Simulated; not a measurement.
# YSi2Pt2, PBE: a self-consistent calculation at fixed positions

Program: an electronic-structure code (development build), plane waves with its own PAW datasets. The cell is strained, with displaced atoms. It was generated, and needn't be a real material.

## Input

Lengths are in Å, energies in eV and positions fractional. Keys for the starting density, mixing and convergence are left out.

```yaml
crystal:
  lattice:
    - [-0.004111, 4.098886, 0.002129]
    - [4.108717, -0.004111, 0.005059]
    - [2.046336, 2.044876, -4.836175]
  atoms:
    - { symbol: "Y", position: [0.011586, 0.011982, 0.98351] }
    - { symbol: Si, position: [0.403776, 0.389308, 0.236295] }
    - { symbol: Si, position: [0.643716, 0.614038, 0.775267] }
    - { symbol: Pt, position: [0.761509, 0.256462, 0.50521] }
    - { symbol: Pt, position: [0.235482, 0.71893, 0.49368] }
kpoints:
  mp_grid: { grid: [5, 5, 4], shift: [0.0, 0.5, 0.5] }
magnetization:
  spin_polarized: false
scf:
  occupations: { method: fermi_dirac }
  lower_state_search: "off"
hamiltonian:
  pseudopotentials: { kind: paw }
  xc: pbe
basis:
  ecutwfc: 420
```

## Result

- Free energy: -30170.9144 eV per cell, -6034.1829 eV per atom (its zero depends on the PAW datasets)
- Energy extrapolated to zero smearing: -30170.8762 eV per cell
- Valence electrons: 55
- k-points at the start of the run: 50
- Spin: not polarised

Electrons near each atom are the smooth valence density's integral over a sphere (radii in Å: Y 1.40, Si 1.40, Pt 1.40). The spheres may overlap, only waves up to 11 Å⁻¹ are summed, and the values aren't ionic charges.

| Atom | Electrons |
|---|---|
| Y 1 | 8.93 |
| Si 2 | 4.14 |
| Si 3 | 4.08 |
| Pt 4 | 17.35 |
| Pt 5 | 17.39 |

Long-wave Fourier components of the smooth valence density, as its integral over the cell times exp(-iG·r), in electrons:

| h k l | d, Å | Re | Im |
|---|---|---|---|
| 0 0 1 | 4.840 | -20.8 | 0.70 |
| 0 1 0 | 3.785 | 0.76 | -0.71 |
| 0 1 1 | 3.779 | 7.93 | 0.64 |
| 1 0 0 | 3.776 | 6.10 | -0.06 |
| 1 0 1 | 3.773 | 0.79 | 0.69 |
| 1 -1 0 | 2.905 | -14.0 | 1.16 |
| 1 1 1 | 2.899 | -13.4 | -2.52 |
| 0 1 -1 | 2.541 | 6.20 | -0.64 |
| 1 0 -1 | 2.537 | 3.95 | -0.82 |
| 0 1 2 | 2.535 | 1.35 | 0.21 |
| 1 0 2 | 2.534 | 7.49 | 0.48 |
| 1 -1 1 | 2.492 | 21.9 | -0.75 |
| 1 1 0 | 2.490 | 21.5 | 0.92 |
| 1 -1 -1 | 2.490 | 21.8 | -1.68 |

This state isn't known to be the ground state.
